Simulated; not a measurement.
# Au4Se8Na4, a composed functional: a self-consistent calculation at fixed positions

Program: an electronic-structure code (development build), plane waves with its own PAW datasets. The cell is disordered. It was generated, and needn't be a real material.

## Input

Lengths are in Å, energies in eV and positions fractional. Keys for the starting density, mixing and convergence are left out.

```yaml
crystal:
  lattice:
    - [7.741376, -0.391457, -1.228568]
    - [-0.285488, 8.462072, -1.715701]
    - [0.059468, 0.284888, 5.93768]
  atoms:
    - { symbol: Au, position: [0.562814, 0.984585, 0.910406] }
    - { symbol: Au, position: [0.410495, 0.60385, 0.771077] }
    - { symbol: Au, position: [0.232783, 0.811044, 0.084033] }
    - { symbol: Au, position: [0.254981, 0.860089, 0.582587] }
    - { symbol: Se, position: [0.503334, 0.048641, 0.368376] }
    - { symbol: Se, position: [0.33634, 0.183509, 0.710283] }
    - { symbol: Se, position: [0.785567, 0.209174, 0.282953] }
    - { symbol: Se, position: [0.362799, 0.405363, 0.082376] }
    - { symbol: Na, position: [0.068855, 0.52539, 0.416219] }
    - { symbol: Na, position: [0.901473, 0.579828, 0.893782] }
    - { symbol: Na, position: [0.15101, 0.158947, 0.236784] }
    - { symbol: Na, position: [0.924947, 0.944088, 0.786913] }
    - { symbol: Se, position: [0.66293, 0.297822, 0.8787] }
    - { symbol: Se, position: [0.585926, 0.75533, 0.202275] }
    - { symbol: Se, position: [0.573937, 0.40261, 0.476443] }
    - { symbol: Se, position: [0.930518, 0.843492, 0.28876] }
kpoints:
  mp_grid: { grid: [3, 2, 3], shift: [0.0, 0.0, 0.0] }
magnetization:
  spin_polarized: false
scf:
  occupations: { method: fermi_dirac }
  lower_state_search: "off"
hamiltonian:
  pseudopotentials: { kind: paw }
  xc: { exchange: rpw86, correlation: lyp }
basis:
  ecutwfc: 420
```

## Result

- Free energy: -102863.5765 eV per cell, -6428.9735 eV per atom (its zero depends on the PAW datasets)
- Energy extrapolated to zero smearing: -102863.4462 eV per cell
- Valence electrons: 240
- k-points at the start of the run: 10
- Spin: not polarised

Electrons near each atom are the smooth valence density's integral over a sphere (radii in Å: Au 1.40, Se 1.40, Na 1.40). The spheres may overlap, only waves up to 11 Å⁻¹ are summed, and the values aren't ionic charges.

| Atom | Electrons |
|---|---|
| Au 1 | 17.72 |
| Au 2 | 17.73 |
| Au 3 | 17.73 |
| Au 4 | 17.74 |
| Se 5 | 14.88 |
| Se 6 | 14.95 |
| Se 7 | 14.89 |
| Se 8 | 14.90 |
| Na 9 | 8.21 |
| Na 10 | 8.22 |
| Na 11 | 8.29 |
| Na 12 | 8.24 |
| Se 13 | 14.90 |
| Se 14 | 14.83 |
| Se 15 | 14.91 |
| Se 16 | 14.90 |

Long-wave Fourier components of the smooth valence density, as the integral over the cell of the density times exp(-iG·r), in electrons:

| h k l | d, Å | Re | Im |
|---|---|---|---|
| 0 1 0 | 8.515 | 22.2 | 7.09 |
| 1 0 0 | 7.739 | -52.4 | -15.1 |
| 1 -1 0 | 5.952 | -19.7 | -21.9 |
| 0 0 1 | 5.802 | 11.2 | -11.5 |
| 1 1 0 | 5.525 | 27.2 | 18.3 |
| 0 1 -1 | 5.201 | -7.69 | 18.7 |
| 1 0 -1 | 5.042 | -23.8 | 23.8 |
| 1 1 -1 | 4.523 | -3.92 | 0.63 |
| 0 1 1 | 4.471 | 1.40 | -2.20 |
| 1 0 1 | 4.325 | 6.96 | -13.2 |
| 0 2 0 | 4.258 | -10.2 | 23.7 |
| 1 -1 -1 | 4.174 | -11.3 | 20.5 |
| 1 -1 1 | 4.136 | 13.6 | 16.5 |
| 2 0 0 | 3.869 | 5.96 | 6.59 |

This state isn't known to be the ground state.
